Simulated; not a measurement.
# C8Zn4N8H8Ru2Mg4, a composed functional: a self-consistent calculation at fixed positions

Program: an electronic-structure code (development build), plane waves with its own PAW datasets. The cell is a stack of two films. It was generated, and needn't be a real material.

## Input

Lengths are in Å, energies in eV and positions fractional. Keys for the starting density, mixing and convergence are left out.

```yaml
crystal:
  lattice:
    - [5.289666, 0.047476, 0.073188]
    - [-0.057109, -5.953089, 0.011862]
    - [0.223848, -0.03016, 16.53375]
  atoms:
    - { symbol: C, position: [0.500687, 0.323564, 0.101428] }
    - { symbol: C, position: [0.503305, 0.314075, 0.470178] }
    - { symbol: C, position: [0.502096, 0.926342, 0.331124] }
    - { symbol: C, position: [0.495236, 0.943954, 0.703497] }
    - { symbol: C, position: [0.13434, 0.300532, 0.329537] }
    - { symbol: C, position: [0.13765, 0.316566, 0.692529] }
    - { symbol: C, position: [0.141101, 0.936305, 0.103037] }
    - { symbol: C, position: [0.144336, 0.933297, 0.467057] }
    - { symbol: Zn, position: [0.31189, 0.133356, 0.031757] }
    - { symbol: Zn, position: [0.323793, 0.128122, 0.398628] }
    - { symbol: Zn, position: [0.83435, 0.624089, 0.212272] }
    - { symbol: Zn, position: [0.825745, 0.617526, 0.576859] }
    - { symbol: "N", position: [0.619862, 0.425803, 0.14346] }
    - { symbol: "N", position: [0.620833, 0.433515, 0.511311] }
    - { symbol: "N", position: [0.626623, 0.824778, 0.288538] }
    - { symbol: "N", position: [0.624507, 0.826623, 0.648622] }
    - { symbol: "N", position: [0.024765, 0.428933, 0.288747] }
    - { symbol: "N", position: [0.015833, 0.415, 0.659204] }
    - { symbol: "N", position: [0.029687, 0.825072, 0.137721] }
    - { symbol: "N", position: [0.007212, 0.810633, 0.508917] }
    - { symbol: H, position: [0.400962, 0.577996, 0.881779] }
    - { symbol: H, position: [0.919433, 0.086771, 0.855199] }
    - { symbol: H, position: [0.387426, 0.085425, 0.852269] }
    - { symbol: H, position: [0.879234, 0.586166, 0.876572] }
    - { symbol: Ru, position: [0.63978, 0.576358, 0.811419] }
    - { symbol: Ru, position: [0.141415, 0.088047, 0.925908] }
    - { symbol: H, position: [0.628764, 0.351433, 0.794417] }
    - { symbol: H, position: [0.133649, 0.302936, 0.931969] }
    - { symbol: H, position: [0.147766, 0.851878, 0.937602] }
    - { symbol: H, position: [0.648177, 0.819356, 0.797684] }
    - { symbol: Mg, position: [0.65065, 0.867887, 0.922298] }
    - { symbol: Mg, position: [0.140583, 0.81289, 0.810009] }
    - { symbol: Mg, position: [0.161221, 0.376634, 0.813285] }
    - { symbol: Mg, position: [0.6537, 0.269418, 0.926199] }
kpoints:
  mp_grid: { grid: [4, 3, 1], shift: [0.5, 0.5, 0.5] }
magnetization:
  spin_polarized: false
scf:
  occupations: { method: gaussian, width: 0.1328 }
  lower_state_search: "off"
hamiltonian:
  pseudopotentials: { kind: paw }
  xc: { exchange: pbe, correlation: lyp }
total_charge: 1
basis:
  ecutwfc: 420
```

## Result

- Free energy: -37926.3330 eV per cell, -1115.4804 eV per atom (its zero depends on the PAW datasets)
- Energy extrapolated to zero smearing: -37926.3139 eV per cell
- Valence electrons: 199
- k-points at the start of the run: 6
- Spin: not polarised

Electrons near each atom are the smooth valence density's integral over a sphere (radii in Å: C 1.06, Zn 1.40, N 1.02, H 0.66, Ru 1.40, Mg 1.40). The spheres may overlap, only waves up to 11 Å⁻¹ are summed, and the values aren't ionic charges.

| Atom | Electrons |
|---|---|
| C 1 | 4.80 |
| C 2 | 4.59 |
| C 3 | 4.73 |
| C 4 | 3.89 |
| C 5 | 4.54 |
| C 6 | 5.10 |
| C 7 | 5.18 |
| C 8 | 4.42 |
| Zn 9 | 12.61 |
| Zn 10 | 12.57 |
| Zn 11 | 11.57 |
| Zn 12 | 11.90 |
| N 13 | 5.41 |
| N 14 | 5.36 |
| N 15 | 5.39 |
| N 16 | 4.95 |
| N 17 | 5.26 |
| N 18 | 5.61 |
| N 19 | 5.66 |
| N 20 | 5.27 |
| H 21 | 0.69 |
| H 22 | 0.72 |
| H 23 | 0.67 |
| H 24 | 0.70 |
| Ru 25 | 15.93 |
| Ru 26 | 16.57 |
| H 27 | 0.94 |
| H 28 | 1.09 |
| H 29 | 0.87 |
| H 30 | 0.84 |
| Mg 31 | 9.09 |
| Mg 32 | 9.00 |
| Mg 33 | 9.34 |
| Mg 34 | 9.11 |

Long-wave Fourier components of the smooth valence density, as its integral over the cell times exp(-iG·r), in electrons:

| h k l | d, Å | Re | Im |
|---|---|---|---|
| 0 0 1 | 16.529 | 24.7 | 24.8 |
| 0 0 2 | 8.264 | 0.00 | 31.5 |
| 0 1 0 | 5.952 | -0.16 | -1.60 |
| 0 1 1 | 5.608 | 11.4 | -20.3 |
| 0 1 -1 | 5.593 | 20.2 | -4.52 |
| 0 0 3 | 5.510 | -20.9 | 16.5 |
| 1 0 0 | 5.287 | 1.36 | -1.08 |
| 1 0 1 | 5.077 | -5.23 | -7.92 |
| 1 0 -1 | 4.997 | -1.22 | -8.84 |
| 0 1 2 | 4.840 | 46.5 | -3.48 |
| 0 1 -2 | 4.820 | 13.4 | -41.3 |
| 1 0 2 | 4.510 | 11.1 | -21.9 |
| 1 0 -2 | 4.399 | -25.8 | -1.43 |
| 0 0 4 | 4.132 | -13.0 | -3.54 |

This state isn't known to be the ground state.
